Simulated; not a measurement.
# Dy2Cs2Cd2Se6, PBE: a self-consistent calculation at fixed positions

Program: an electronic-structure code (development build), plane waves with its own PAW datasets. The cell is strained, with displaced atoms. It was generated, and needn't be a real material.

## Input

Lengths are in Å, energies in eV and positions fractional. Keys for the starting density, mixing and convergence are left out.

```yaml
crystal:
  lattice:
    - [4.22268, -0.024133, 0.006739]
    - [2.156363, -7.426277, -0.027863]
    - [-0.017608, -0.043741, -10.598954]
  atoms:
    - { symbol: Dy, position: [0.980134, 0.000409, 0.004992] }
    - { symbol: Dy, position: [0.987267, 0.01051, 0.496769] }
    - { symbol: Cs, position: [0.737567, 0.5101, 0.748203] }
    - { symbol: Cs, position: [0.264215, 0.471227, 0.253278] }
    - { symbol: Cd, position: [0.458176, 0.087257, 0.743343] }
    - { symbol: Cd, position: [0.516487, 0.926213, 0.261337] }
    - { symbol: Se, position: [0.383677, 0.258285, 0.959987] }
    - { symbol: Se, position: [0.636125, 0.748186, 0.448199] }
    - { symbol: Se, position: [0.624608, 0.765012, 0.042993] }
    - { symbol: Se, position: [0.414135, 0.223283, 0.555577] }
    - { symbol: Se, position: [0.027507, 0.894802, 0.761254] }
    - { symbol: Se, position: [0.937328, 0.119545, 0.249404] }
kpoints:
  mp_grid: { grid: [5, 3, 2], shift: [0.0, 0.5, 0.0] }
magnetization:
  spin_polarized: false
scf:
  occupations: { method: fermi_dirac }
  lower_state_search: "off"
hamiltonian:
  pseudopotentials: { kind: paw }
  xc: pbe
basis:
  ecutwfc: 420
```

## Result

- Free energy: -81881.4632 eV per cell, -6823.4553 eV per atom (its zero depends on the PAW datasets)
- Energy extrapolated to zero smearing: -81880.6965 eV per cell
- Valence electrons: 194
- k-points at the start of the run: 16
- Spin: not polarised

Electrons near each atom are the smooth valence density's integral over a sphere (radii in Å: Dy 1.40, Cs 1.40, Cd 1.40, Se 1.40). The spheres may overlap, only waves up to 11 Å⁻¹ are summed, and the values aren't ionic charges.

| Atom | Electrons |
|---|---|
| Dy 1 | 17.99 |
| Dy 2 | 17.99 |
| Cs 3 | 6.71 |
| Cs 4 | 6.72 |
| Cd 5 | 19.15 |
| Cd 6 | 19.04 |
| Se 7 | 15.06 |
| Se 8 | 15.16 |
| Se 9 | 15.11 |
| Se 10 | 15.41 |
| Se 11 | 15.23 |
| Se 12 | 15.27 |

Long-wave Fourier components of the smooth valence density, as the integral over the cell of the density times exp(-iG·r), in electrons:

| h k l | d, Å | Re | Im |
|---|---|---|---|
| 0 0 1 | 10.599 | -0.56 | -0.92 |
| 0 1 0 | 7.414 | 79.7 | -4.29 |
| 0 1 1 | 6.099 | 11.7 | 0.55 |
| 0 1 -1 | 6.051 | -16.1 | 1.61 |
| 0 0 2 | 5.299 | 5.50 | 1.68 |
| 0 1 2 | 4.328 | -11.0 | 1.38 |
| 0 1 -2 | 4.294 | 1.15 | 2.61 |
| 1 1 0 | 4.074 | -12.8 | 5.51 |
| 1 0 0 | 4.048 | -15.4 | 6.93 |
| 1 1 -1 | 3.804 | 23.5 | 3.33 |
| 1 1 1 | 3.801 | -19.6 | 2.26 |
| 1 0 -1 | 3.789 | -10.6 | -1.33 |
| 1 0 1 | 3.775 | 16.3 | -2.41 |
| 0 2 0 | 3.707 | 8.44 | -3.47 |

This state isn't known to be the ground state. Spin polarisation was switched off, and a magnetic state may lie much lower.
